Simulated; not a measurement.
# O8Fe4Mn2, PBE: a self-consistent calculation at fixed positions

Program: an electronic-structure code (development build), plane waves with its own PAW datasets. The cell is a slab in vacuum. It was generated, and needn't be a real material.

## Input

Lengths are in Å, energies in eV and positions fractional. Keys for the starting density, mixing and convergence are left out.

```yaml
crystal:
  lattice:
    - [5.867223, 0.0, 0.0]
    - [-2.982373, 5.2068, 0.0]
    - [0.0, 0.0, 13.818361]
  atoms:
    - { symbol: O, position: [0.645296, 0.401818, 0.156772] }
    - { symbol: O, position: [0.451885, 0.57678, 0.325768] }
    - { symbol: O, position: [0.085946, 0.398554, 0.15715] }
    - { symbol: O, position: [0.607942, 0.895831, 0.169352] }
    - { symbol: O, position: [0.076728, 0.836328, 0.161017] }
    - { symbol: O, position: [0.915818, 0.052857, 0.32225] }
    - { symbol: O, position: [0.931307, 0.537726, 0.315287] }
    - { symbol: O, position: [0.483799, 0.029051, 0.318631] }
    - { symbol: Fe, position: [0.287058, 0.720378, 0.243326], spin: 4.0 }
    - { symbol: Fe, position: [0.76645, 0.215044, 0.233438], spin: 4.0 }
    - { symbol: Fe, position: [0.787052, 0.732217, 0.236045], spin: 4.0 }
    - { symbol: Fe, position: [0.934513, 0.553119, 0.066708], spin: 4.0 }
    - { symbol: Mn, position: [0.269105, 0.218042, 0.1176], spin: -4.5 }
    - { symbol: Mn, position: [0.613716, 0.897998, 0.022207], spin: -4.5 }
kpoints:
  mp_grid: { grid: [4, 4, 1], shift: [0.0, 0.5, 0.0] }
magnetization:
  spin_polarized: true
scf:
  occupations: { method: fermi_dirac }
hamiltonian:
  pseudopotentials: { kind: paw }
  xc: pbe
basis:
  ecutwfc: 420
```

## Result

- Free energy: -30246.0874 eV per cell, -2160.4348 eV per atom (its zero depends on the PAW datasets)
- Energy extrapolated to zero smearing: -30245.8846 eV per cell
- Valence electrons: 142
- k-points at the start of the run: 8
- Spin: collinear
- Total spin moment of the cell: about 0.3 μB

Electrons near each atom are the smooth valence density's integral over a sphere (radii in Å: O 0.95, Fe 1.40, Mn 1.40). The spheres may overlap, only waves up to 11 Å⁻¹ are summed, and the values aren't ionic charges. The spin moments are the program's own, from other spheres that don't overlap.

| Atom | Electrons | Spin moment, μB |
|---|---|---|
| O 1 | 5.73 | 0.09 |
| O 2 | 5.37 | 0.30 |
| O 3 | 5.71 | 0.07 |
| O 4 | 5.73 | 0.00 |
| O 5 | 5.74 | 0.09 |
| O 6 | 5.36 | 0.25 |
| O 7 | 5.46 | -0.11 |
| O 8 | 5.46 | 0.25 |
| Fe 9 | 16.22 | 1.56 |
| Fe 10 | 16.65 | 1.47 |
| Fe 11 | 16.23 | 1.48 |
| Fe 12 | 15.56 | 2.94 |
| Mn 13 | 14.25 | -3.60 |
| Mn 14 | 13.77 | -3.87 |

Long-wave Fourier components of the smooth valence density, as the integral over the cell of the density times exp(-iG·r), in electrons:

| h k l | d, Å | Re | Im |
|---|---|---|---|
| 0 0 1 | 13.818 | 45.3 | -107 |
| 0 0 2 | 6.909 | -43.5 | -37.9 |
| 0 1 0 | 5.207 | -2.71 | 16.2 |
| 1 -1 0 | 5.132 | -18.4 | 6.90 |
| 1 0 0 | 5.091 | 3.93 | 20.2 |
| 0 1 1 | 4.872 | 9.28 | 6.98 |
| 0 1 -1 | 4.872 | -11.9 | -1.18 |
| 1 -1 1 | 4.811 | -1.85 | 12.2 |
| 1 -1 -1 | 4.811 | -7.51 | -14.3 |
| 1 0 1 | 4.777 | 16.1 | 1.12 |
| 1 0 -1 | 4.777 | -9.95 | 10.8 |
| 0 0 3 | 4.606 | -1.93 | 14.0 |
| 0 1 2 | 4.158 | -3.53 | 0.01 |
| 0 1 -2 | 4.158 | 7.48 | -12.3 |

This state isn't known to be the ground state.
